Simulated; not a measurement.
# Ta3Te4Se4Ga, a composed functional: a self-consistent calculation at fixed positions

Program: an electronic-structure code (development build), plane waves with its own PAW datasets. The cell is a crystal's, with a point defect. It was generated, and needn't be a real material.

## Input

Lengths are in Å, energies in eV and positions fractional. Keys for the starting density, mixing and convergence are left out.

```yaml
crystal:
  lattice:
    - [-0.074711, 5.447479, 5.055265]
    - [5.322573, -0.307737, 5.288291]
    - [5.065349, 5.423281, -0.050513]
  atoms:
    - { symbol: Ta, position: [0.590068, 0.636101, 0.598275] }
    - { symbol: Ta, position: [0.207854, 0.593266, 0.578497] }
    - { symbol: Ta, position: [0.607435, 0.217683, 0.574628] }
    - { symbol: Te, position: [0.85696, 0.852889, 0.895662] }
    - { symbol: Te, position: [0.417309, 0.873946, 0.855776] }
    - { symbol: Te, position: [0.843429, 0.887582, 0.38806] }
    - { symbol: Te, position: [0.908242, 0.384043, 0.838602] }
    - { symbol: Se, position: [0.354678, 0.359994, 0.384214] }
    - { symbol: Se, position: [0.927498, 0.33376, 0.344529] }
    - { symbol: Se, position: [0.369931, 0.410636, 0.904788] }
    - { symbol: Se, position: [0.313329, 0.896517, 0.44746] }
    - { symbol: Ga, position: [0.048197, 0.977787, 0.016864] }
kpoints:
  mp_grid: { grid: [3, 3, 3], shift: [0.0, 0.5, 0.5] }
magnetization:
  spin_polarized: false
scf:
  occupations: { method: fermi_dirac }
  lower_state_search: "off"
hamiltonian:
  pseudopotentials: { kind: paw }
  xc: { exchange: { b88: 0.46, rpbe: 0.54 }, correlation: pbe }
total_charge: -1
basis:
  ecutwfc: 420
```

## Result

- Free energy: -83535.6578 eV per cell, -6961.3048 eV per atom (its zero depends on the PAW datasets)
- Energy extrapolated to zero smearing: -83535.5473 eV per cell
- Valence electrons: 181
- k-points at the start of the run: 14
- Spin: not polarised

Electrons near each atom are the smooth valence density's integral over a sphere (radii in Å: Ta 1.40, Te 1.40, Se 1.40, Ga 1.40). The spheres may overlap, only waves up to 11 Å⁻¹ are summed, and the values aren't ionic charges.

| Atom | Electrons |
|---|---|
| Ta 1 | 11.38 |
| Ta 2 | 11.47 |
| Ta 3 | 11.28 |
| Te 4 | 14.15 |
| Te 5 | 14.48 |
| Te 6 | 14.48 |
| Te 7 | 14.27 |
| Se 8 | 15.31 |
| Se 9 | 15.10 |
| Se 10 | 15.16 |
| Se 11 | 15.28 |
| Ga 12 | 12.67 |

Long-wave Fourier components of the smooth valence density, as its integral over the cell times exp(-iG·r), in electrons:

| h k l | d, Å | Re | Im |
|---|---|---|---|
| 0 1 0 | 6.458 | -1.41 | 3.36 |
| 1 0 0 | 6.092 | 0.93 | -7.22 |
| 0 0 1 | 6.059 | -20.5 | 18.9 |
| 1 1 1 | 5.997 | 3.10 | -3.35 |
| 1 0 1 | 5.576 | 16.6 | -12.8 |
| 0 1 1 | 5.222 | -1.84 | -6.30 |
| 1 1 0 | 5.190 | 10.9 | 6.89 |
| 1 -1 0 | 3.931 | 8.03 | 10.3 |
| 0 1 -1 | 3.899 | 21.7 | 10.6 |
| 1 2 1 | 3.743 | 2.52 | -1.58 |
| 2 1 1 | 3.706 | 3.09 | -6.97 |
| 1 1 2 | 3.702 | 16.6 | 0.02 |
| 1 0 -1 | 3.622 | 17.3 | 16.5 |
| 1 -1 1 | 3.440 | 16.3 | -10.7 |

This state isn't known to be the ground state.
